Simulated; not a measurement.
# DyCl2, r2SCAN +U with spin-orbit coupling: a self-consistent calculation at fixed positions

Program: an electronic-structure code (development build), plane waves with its own PAW datasets. The cell is a known structure type with other elements put in, at an estimated volume, with no exact symmetry. It was generated, and needn't be a real material.

## Input

Lengths are in Å, energies in eV and positions fractional. Keys for the starting density, mixing and convergence are left out.

```yaml
crystal:
  lattice:
    - [0.0, 3.33185389, 3.33185389]
    - [3.33185389, 0.0, 3.33185389]
    - [3.33185389, 3.33185389, 0.0]
  atoms:
    - { symbol: Dy, position: [0.989422434, 0.021335281, 0.998116346] }
    - { symbol: Cl, position: [0.257647664, 0.246067931, 0.23829005] }
    - { symbol: Cl, position: [0.749773542, 0.744964625, 0.751284775] }
kpoints:
  mp_grid: { grid: [5, 5, 5], shift: [0.0, 0.0, 0.0] }
magnetization:
  noncollinear: true
  spin_orbit: true
scf:
  occupations: { method: fermi_dirac, width: 0.0263 }
hamiltonian:
  pseudopotentials: { kind: paw_fr }
  xc: r2scan
  hubbard:
    projectors: all-electron-ortho-atomic
    sites: [{ species: Dy, l: f, u_eff: 2.73 }]
basis:
  ecutwfc: 500
```

## Result

- Free energy: -12766.9549 eV per cell, -4255.6516 eV per atom (its zero depends on the PAW datasets)
- Energy extrapolated to zero smearing: -12766.9549 eV per cell
- Valence electrons: 34
- k-points at the start of the run: 63
- Spin: spinor wavefunctions, with every site's spin moment under 0.01 μB

Electrons near each atom are the smooth valence density's integral over a sphere (radii in Å: Dy 1.40, Cl 1.28). The spheres may overlap, only waves up to 11 Å⁻¹ are summed, and the values aren't ionic charges.

| Atom | Electrons |
|---|---|
| Dy 1 | 17.90 |
| Cl 2 | 6.32 |
| Cl 3 | 6.32 |

Eigenvalues of the Hubbard occupation matrices (spin and orbital together):

- Dy 1 4f: 0.00 0.00 0.01 0.01 0.99 0.99 0.99 0.99 1.00 1.00 1.00 1.00 1.00 1.00

Long-wave Fourier components of the smooth valence density, as the integral over the cell of the density times exp(-iG·r), in electrons:

| h k l | d, Å | Re | Im |
|---|---|---|---|
| 0 0 1 | 3.847 | 15.2 | 0.19 |
| 0 1 0 | 3.847 | 14.6 | -1.97 |
| 1 0 0 | 3.847 | 14.5 | 0.98 |
| 1 1 1 | 3.847 | 14.6 | -0.83 |
| 0 1 1 | 3.332 | 5.46 | -2.19 |
| 1 0 1 | 3.332 | 5.50 | 1.00 |
| 1 1 0 | 3.332 | 5.52 | -0.97 |
| 1 -1 0 | 2.356 | 14.9 | 1.87 |
| 0 1 -1 | 2.356 | 15.0 | -1.56 |
| 1 0 -1 | 2.356 | 15.1 | 0.32 |
| 1 2 1 | 2.356 | 14.9 | -1.69 |
| 2 1 1 | 2.356 | 15.1 | 0.18 |
| 1 1 2 | 2.356 | 15.1 | -0.15 |
| 0 2 1 | 2.009 | 8.48 | -2.26 |

A later search on this cell and these settings reached a state 1505 meV per atom lower, so the state above isn't the ground state. An open f shell has many self-consistent states, and a run often ends in a higher one.
